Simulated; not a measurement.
# YbGe3, a composed functional: a self-consistent calculation at fixed positions

Program: an electronic-structure code (development build), plane waves with its own PAW datasets. The cell is a slab in vacuum. It was generated, and needn't be a real material.

## Input

Lengths are in Å, energies in eV and positions fractional. Keys for the starting density, mixing and convergence are left out.

```yaml
crystal:
  lattice:
    - [4.076039, 0.0, 0.0]
    - [0.031137, -4.097151, 0.0]
    - [0.0, 0.0, 19.18057975]
  atoms:
    - { symbol: Yb, position: [0.977338, 0.00225, 0.44315657] }
    - { symbol: Ge, position: [0.003414, 0.498403, 0.55672883] }
    - { symbol: Ge, position: [0.474137, 0.509545, 0.44613666] }
    - { symbol: Ge, position: [0.50774, 0.996144, 0.55684343] }
kpoints:
  mp_grid: { grid: [5, 5, 1], shift: [0.5, 0.5, 0.0] }
magnetization:
  spin_polarized: false
scf:
  occupations: { method: fermi_dirac }
  lower_state_search: "off"
hamiltonian:
  pseudopotentials: { kind: paw }
  xc: { exchange: b88, correlation: pbe }
efield:
  axis: 3
  dipole_correction: true
basis:
  ecutwfc: 420
```

## Result

- Free energy: -26744.1467 eV per cell, -6686.0367 eV per atom (its zero depends on the PAW datasets)
- Energy extrapolated to zero smearing: -26744.0838 eV per cell
- Valence electrons: 66
- k-points at the start of the run: 13
- Spin: not polarised

Electrons near each atom are the smooth valence density's integral over a sphere (radii in Å: Yb 1.40, Ge 1.40). The spheres may overlap, only waves up to 11 Å⁻¹ are summed, and the values aren't ionic charges.

| Atom | Electrons |
|---|---|
| Yb 1 | 22.14 |
| Ge 2 | 12.68 |
| Ge 3 | 12.92 |
| Ge 4 | 12.68 |

Long-wave Fourier components of the smooth valence density, as its integral over the cell times exp(-iG·r), in electrons:

| h k l | d, Å | Re | Im |
|---|---|---|---|
| 0 0 1 | 19.181 | -61.2 | -3.18 |
| 0 0 2 | 9.590 | 48.0 | 5.85 |
| 0 0 3 | 6.394 | -29.3 | -7.63 |
| 0 0 4 | 4.795 | 8.90 | 8.34 |
| 0 1 0 | 4.097 | 7.79 | 0.57 |
| 1 0 0 | 4.076 | 7.72 | 1.17 |
| 0 1 1 | 4.007 | -7.13 | -3.33 |
| 0 1 -1 | 4.007 | -7.28 | 2.27 |
| 1 0 1 | 3.987 | -6.93 | -3.87 |
| 1 0 -1 | 3.987 | -7.37 | 1.69 |
| 0 0 5 | 3.836 | 9.87 | -7.98 |
| 0 1 2 | 3.768 | 5.41 | 5.56 |
| 0 1 -2 | 3.768 | 5.70 | -4.71 |
| 1 0 2 | 3.751 | 5.12 | 5.95 |

This state isn't known to be the ground state.
